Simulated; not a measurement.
# Ag2S6Ta2, r2SCAN with spin-orbit coupling: a self-consistent calculation at fixed positions

Program: an electronic-structure code (development build), plane waves with its own PAW datasets. The cell is strained, with displaced atoms. It was generated, and needn't be a real material.

## Input

Lengths are in Å, energies in eV and positions fractional. Keys for the starting density, mixing and convergence are left out.

```yaml
crystal:
  lattice:
    - [3.278343, -0.033877, 0.042802]
    - [1.70973, -7.209469, -0.002683]
    - [-0.098254, -0.026545, -7.326371]
  atoms:
    - { symbol: Ag, position: [0.061661, 0.994634, 0.714966] }
    - { symbol: Ag, position: [0.999048, 0.009056, 0.279211] }
    - { symbol: S, position: [0.983232, 0.222238, 0.013825] }
    - { symbol: S, position: [0.135594, 0.754655, 0.512749] }
    - { symbol: S, position: [0.650547, 0.636204, 0.84731] }
    - { symbol: S, position: [0.331568, 0.338121, 0.283602] }
    - { symbol: Ta, position: [0.241537, 0.466792, 0.021377] }
    - { symbol: Ta, position: [0.770669, 0.538552, 0.519766] }
    - { symbol: S, position: [0.713243, 0.672004, 0.197317] }
    - { symbol: S, position: [0.323038, 0.318687, 0.713894] }
kpoints:
  mp_grid: { grid: [6, 3, 3], shift: [0.0, 0.0, 0.0] }
magnetization:
  noncollinear: true
  spin_orbit: true
scf:
  occupations: { method: fermi_dirac, width: 0.071 }
hamiltonian:
  pseudopotentials: { kind: paw_fr }
  xc: r2scan
basis:
  ecutwfc: 500
```

## Result

- Free energy: -40469.7900 eV per cell, -4046.9790 eV per atom (its zero depends on the PAW datasets)
- Energy extrapolated to zero smearing: -40469.7798 eV per cell
- Valence electrons: 100
- k-points at the start of the run: 28
- Spin: spinor wavefunctions, with every site's spin moment under 0.01 μB

Electrons near each atom are the smooth valence density's integral over a sphere (radii in Å: Ag 1.40, S 1.32, Ta 1.40). The spheres may overlap, only waves up to 11 Å⁻¹ are summed, and the values aren't ionic charges.

| Atom | Electrons |
|---|---|
| Ag 1 | 18.06 |
| Ag 2 | 18.01 |
| S 3 | 5.70 |
| S 4 | 5.93 |
| S 5 | 5.67 |
| S 6 | 5.73 |
| Ta 7 | 12.00 |
| Ta 8 | 11.47 |
| S 9 | 5.53 |
| S 10 | 5.47 |

Long-wave Fourier components of the smooth valence density, as its integral over the cell times exp(-iG·r), in electrons:

| h k l | d, Å | Re | Im |
|---|---|---|---|
| 0 0 1 | 7.324 | -4.62 | -0.96 |
| 0 1 0 | 7.191 | 3.24 | -0.57 |
| 0 1 1 | 5.150 | -8.99 | -8.30 |
| 0 1 -1 | 5.113 | -5.87 | -8.28 |
| 0 0 2 | 3.662 | -14.2 | -5.18 |
| 0 2 0 | 3.596 | 29.6 | -2.64 |
| 0 1 2 | 3.273 | -33.4 | 4.01 |
| 0 1 -2 | 3.254 | -32.8 | 1.08 |
| 0 2 1 | 3.237 | -6.12 | 2.14 |
| 0 2 -1 | 3.218 | -3.72 | 1.18 |
| 1 1 0 | 3.209 | 18.1 | -5.87 |
| 1 0 0 | 3.181 | 26.4 | -6.83 |
| 1 1 -1 | 2.966 | -11.4 | 6.01 |
| 1 0 -1 | 2.947 | -8.83 | -4.93 |

This state isn't known to be the ground state.
